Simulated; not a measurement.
# ThB6, RPBE: a self-consistent calculation at fixed positions

Program: an electronic-structure code (development build), plane waves with its own PAW datasets. The cell is disordered. It was generated, and needn't be a real material.

## Input

Lengths are in Å, energies in eV and positions fractional. Keys for the starting density, mixing and convergence are left out.

```yaml
crystal:
  lattice:
    - [4.619259, 0.077435, 0.855804]
    - [0.101086, 4.016995, -0.412191]
    - [-0.300676, -0.203515, 4.113971]
  atoms:
    - { symbol: Th, position: [0.796394, 0.792279, 0.129021] }
    - { symbol: B, position: [0.297401, 0.048002, 0.445989] }
    - { symbol: B, position: [0.220874, 0.374709, 0.833024] }
    - { symbol: B, position: [0.117879, 0.662377, 0.558052] }
    - { symbol: B, position: [0.488266, 0.646313, 0.647734] }
    - { symbol: B, position: [0.309739, 0.985807, 0.977538] }
    - { symbol: B, position: [0.886226, 0.192376, 0.677385] }
kpoints:
  mp_grid: { grid: [4, 5, 5], shift: [0.0, 0.0, 0.0] }
magnetization:
  spin_polarized: false
scf:
  occupations: { method: tetrahedron }
  lower_state_search: "off"
hamiltonian:
  pseudopotentials: { kind: paw }
  xc: rpbe
basis:
  ecutwfc: 420
```

## Result

- Free energy: -14188.0596 eV per cell, -2026.8657 eV per atom (its zero depends on the PAW datasets)
- Valence electrons: 30
- k-points at the start of the run: 51
- Spin: not polarised

Electrons near each atom are the smooth valence density's integral over a sphere (radii in Å: Th 1.40, B 1.15). The spheres may overlap, only waves up to 11 Å⁻¹ are summed, and the values aren't ionic charges.

| Atom | Electrons |
|---|---|
| Th 1 | 8.86 |
| B 2 | 2.86 |
| B 3 | 3.15 |
| B 4 | 2.99 |
| B 5 | 2.98 |
| B 6 | 2.95 |
| B 7 | 2.65 |

Long-wave Fourier components of the smooth valence density, as its integral over the cell times exp(-iG·r), in electrons:

| h k l | d, Å | Re | Im |
|---|---|---|---|
| 1 0 0 | 4.667 | 2.11 | 0.64 |
| 0 0 1 | 4.055 | 1.59 | 0.80 |
| 0 1 0 | 3.989 | 2.57 | 5.63 |
| 1 0 1 | 3.250 | 3.82 | 2.21 |
| 0 1 -1 | 3.095 | -2.08 | 3.92 |
| 1 1 0 | 3.094 | -3.53 | 0.17 |
| 1 -1 0 | 2.974 | 2.99 | 0.48 |
| 1 0 -1 | 2.902 | -2.67 | 2.50 |
| 1 -1 1 | 2.649 | -0.10 | -2.05 |
| 0 1 1 | 2.645 | 3.52 | -1.00 |
| 1 1 -1 | 2.515 | -3.57 | -1.57 |
| 1 1 1 | 2.407 | -1.50 | 2.61 |
| 2 0 0 | 2.333 | -2.53 | 1.87 |
| 1 -1 -1 | 2.208 | 3.17 | 0.90 |

This state isn't known to be the ground state.
